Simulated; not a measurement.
# B2Ru4, r2SCANh: a self-consistent calculation at fixed positions

Program: an electronic-structure code (development build), plane waves with its own PAW datasets. The cell is a known structure type with other elements put in, at an estimated volume. It was generated, and needn't be a real material.

## Input

Lengths are in Å, energies in eV and positions fractional. Keys for the starting density, mixing and convergence are left out.

```yaml
crystal:
  lattice:
    - [0.0, 3.561344, 3.561344]
    - [3.561344, 0.0, 3.561344]
    - [3.561344, 3.561344, 0.0]
  atoms:
    - { symbol: B, position: [0.0, 0.0, 0.0] }
    - { symbol: B, position: [0.25, 0.25, 0.25] }
    - { symbol: Ru, position: [0.625, 0.625, 0.625] }
    - { symbol: Ru, position: [0.125, 0.625, 0.625] }
    - { symbol: Ru, position: [0.625, 0.625, 0.125] }
    - { symbol: Ru, position: [0.625, 0.125, 0.625] }
kpoints:
  mp_grid: { grid: [3, 3, 3], shift: [0, 0, 0] }
magnetization:
  spin_polarized: false
scf:
  occupations: { method: fermi_dirac }
hamiltonian:
  pseudopotentials: { kind: paw }
  xc: r2scanh
basis:
  ecutwfc: 500
```

## Result

The hybrid ran on the mesh above. Its free energy and density were then corrected to a 5×5×5 mesh, by adding the change that an r2SCAN run showed between the two meshes.

- Free energy: -23861.4727 eV per cell, -3976.9121 eV per atom (its zero depends on the PAW datasets)
- Valence electrons: 70
- k-points at the start of the run: 4
- Spin: not polarised

Electrons near each atom are the smooth valence density's integral over a sphere (radii in Å: B 1.15, Ru 1.40). The spheres may overlap, only waves up to 11 Å⁻¹ are summed, and the values aren't ionic charges.

| Atom | Electrons |
|---|---|
| B 1 | 1.97 |
| B 2 | 1.97 |
| Ru 3 | 15.34 |
| Ru 4 | 15.34 |
| Ru 5 | 15.34 |
| Ru 6 | 15.34 |

Long-wave Fourier components of the smooth valence density, as its integral over the cell times exp(-iG·r), in electrons:

| h k l | d, Å | Re | Im |
|---|---|---|---|
| 0 0 1 | 4.112 | -15.1 | 15.1 |
| 0 1 0 | 4.112 | -15.1 | 15.1 |
| 1 0 0 | 4.112 | -15.1 | 15.1 |
| 1 1 1 | 4.112 | -15.1 | -15.1 |
| 0 1 -1 | 2.518 | 1.53 | 0.00 |
| 1 0 -1 | 2.518 | 1.53 | 0.00 |
| 1 1 2 | 2.518 | 1.53 | 0.00 |
| 1 2 1 | 2.518 | 1.53 | 0.00 |
| 1 -1 0 | 2.518 | 1.53 | 0.00 |
| 2 1 1 | 2.518 | 1.53 | 0.00 |
| 0 1 2 | 2.148 | 9.54 | 9.54 |
| 0 2 1 | 2.148 | 9.54 | 9.54 |
| 1 0 2 | 2.148 | 9.54 | 9.54 |
| 1 1 -1 | 2.148 | 9.54 | -9.54 |

This state isn't known to be the ground state.
